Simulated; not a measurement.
# Ga2CdS4, PBE: a self-consistent calculation at fixed positions

Program: an electronic-structure code (development build), plane waves with its own PAW datasets. The cell matches entry 1537372 of the Crystallography Open Database, at 1.029 times its volume per atom.

## Input

Lengths are in Å, energies in eV and positions fractional. Keys for the starting density, mixing and convergence are left out.

```yaml
crystal:
  lattice:
    - [0.0, 5.630079, 0.0]
    - [5.630079, 0.0, 0.0]
    - [2.81504, 2.81504, -5.085852]
  atoms:
    - { symbol: Ga, position: [0.5, 0.5, 0.0] }
    - { symbol: Ga, position: [0.75, 0.25, 0.5] }
    - { symbol: Cd, position: [0.0, 0.0, 0.0] }
    - { symbol: S, position: [0.4, 0.41, 0.72] }
    - { symbol: S, position: [0.59, 0.12, 0.28] }
    - { symbol: S, position: [0.88, 0.87, 0.72] }
    - { symbol: S, position: [0.13, 0.6, 0.28] }
kpoints:
  mp_grid: { grid: [4, 4, 4], shift: [0.0, 0.0, 0.0] }
magnetization:
  spin_polarized: false
scf:
  occupations: { method: fermi_dirac }
  lower_state_search: "off"
hamiltonian:
  pseudopotentials: { kind: paw }
  xc: pbe
basis:
  ecutwfc: 420
```

## Result

- Free energy: -19433.5505 eV per cell, -2776.2215 eV per atom (its zero depends on the PAW datasets)
- Energy extrapolated to zero smearing: -19433.5505 eV per cell
- Valence electrons: 70
- k-points at the start of the run: 14
- Spin: not polarised

Electrons near each atom are the smooth valence density's integral over a sphere (radii in Å: Ga 1.40, Cd 1.40, S 1.32). The spheres may overlap, only waves up to 11 Å⁻¹ are summed, and the values aren't ionic charges.

| Atom | Electrons |
|---|---|
| Ga 1 | 12.11 |
| Ga 2 | 12.21 |
| Cd 3 | 18.75 |
| S 4 | 5.34 |
| S 5 | 5.34 |
| S 6 | 5.34 |
| S 7 | 5.34 |

Long-wave Fourier components of the smooth valence density, as its integral over the cell times exp(-iG·r), in electrons:

| h k l | d, Å | Re | Im |
|---|---|---|---|
| 0 0 1 | 5.086 | 13.6 | 0.00 |
| 0 1 0 | 4.926 | 4.84 | -10.5 |
| 0 1 1 | 4.926 | 4.84 | 10.5 |
| 1 0 0 | 4.926 | 4.84 | 10.5 |
| 1 0 1 | 4.926 | 4.84 | -10.5 |
| 1 -1 0 | 3.981 | 15.7 | 0.00 |
| 1 1 1 | 3.981 | 15.7 | 0.00 |
| 1 -1 1 | 3.135 | 32.3 | 11.1 |
| 1 -1 -1 | 3.135 | 32.3 | -11.1 |
| 1 1 0 | 3.135 | 32.3 | 11.1 |
| 1 1 2 | 3.135 | 32.3 | -11.1 |
| 0 1 2 | 2.905 | 5.15 | -8.87 |
| 0 1 -1 | 2.905 | 5.15 | 8.87 |
| 1 0 2 | 2.905 | 5.15 | 8.87 |

This state isn't known to be the ground state.
